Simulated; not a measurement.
# YbSi3, PBEsol with spin-orbit coupling: a self-consistent calculation at fixed positions

Program: an electronic-structure code (development build), plane waves with its own PAW datasets. The cell is a known structure type with other elements put in, at an estimated volume. It was generated, and needn't be a real material.

## Input

Lengths are in Å, energies in eV and positions fractional. Keys for the starting density, mixing and convergence are left out.

```yaml
crystal:
  lattice:
    - [4.29583507, 0.0, 0.0]
    - [0.0, 4.29583507, 0.0]
    - [0.0, 0.0, 4.29583507]
  atoms:
    - { symbol: Yb, position: [0.0, 0.0, 0.0], spin: 1, spin_axis: [0.96432, 0.0911, -0.24858] }
    - { symbol: Si, position: [0.0, 0.5, 0.5] }
    - { symbol: Si, position: [0.5, 0.0, 0.5] }
    - { symbol: Si, position: [0.5, 0.5, 0.0] }
kpoints:
  mp_grid: { grid: [4, 4, 4], shift: [0.5, 0.5, 0.5] }
magnetization:
  noncollinear: true
  spin_orbit: true
scf:
  occupations: { method: gaussian, width: 0.0257 }
hamiltonian:
  pseudopotentials: { kind: paw_fr }
  xc: pbesol
basis:
  ecutwfc: 420
```

## Result

- Free energy: -15557.2810 eV per cell, -3889.3203 eV per atom (its zero depends on the PAW datasets)
- Energy extrapolated to zero smearing: -15557.2808 eV per cell
- Valence electrons: 36
- k-points at the start of the run: 32
- Spin: spinor wavefunctions, with every site's spin moment under 0.01 μB

Electrons near each atom are the smooth valence density's integral over a sphere (radii in Å: Yb 1.40, Si 1.40). The spheres may overlap, only waves up to 11 Å⁻¹ are summed, and the values aren't ionic charges.

| Atom | Electrons |
|---|---|
| Yb 1 | 22.11 |
| Si 2 | 3.00 |
| Si 3 | 3.00 |
| Si 4 | 3.00 |

Long-wave Fourier components of the smooth valence density, as its integral over the cell times exp(-iG·r), in electrons:

| h k l | d, Å | Re | Im |
|---|---|---|---|
| 0 0 1 | 4.296 | 17.4 | 0.00 |
| 0 1 0 | 4.296 | 17.4 | 0.00 |
| 1 0 0 | 4.296 | 17.4 | 0.00 |
| 0 1 1 | 3.038 | 15.4 | 0.00 |
| 0 1 -1 | 3.038 | 15.4 | 0.00 |
| 1 0 1 | 3.038 | 15.4 | 0.00 |
| 1 0 -1 | 3.038 | 15.4 | 0.00 |
| 1 1 0 | 3.038 | 15.4 | 0.00 |
| 1 -1 0 | 3.038 | 15.4 | 0.00 |
| 1 1 1 | 2.480 | 15.7 | 0.00 |
| 1 1 -1 | 2.480 | 15.7 | 0.00 |
| 1 -1 1 | 2.480 | 15.7 | 0.00 |
| 1 -1 -1 | 2.480 | 15.7 | 0.00 |
| 0 0 2 | 2.148 | 13.1 | 0.00 |

This state isn't known to be the ground state.
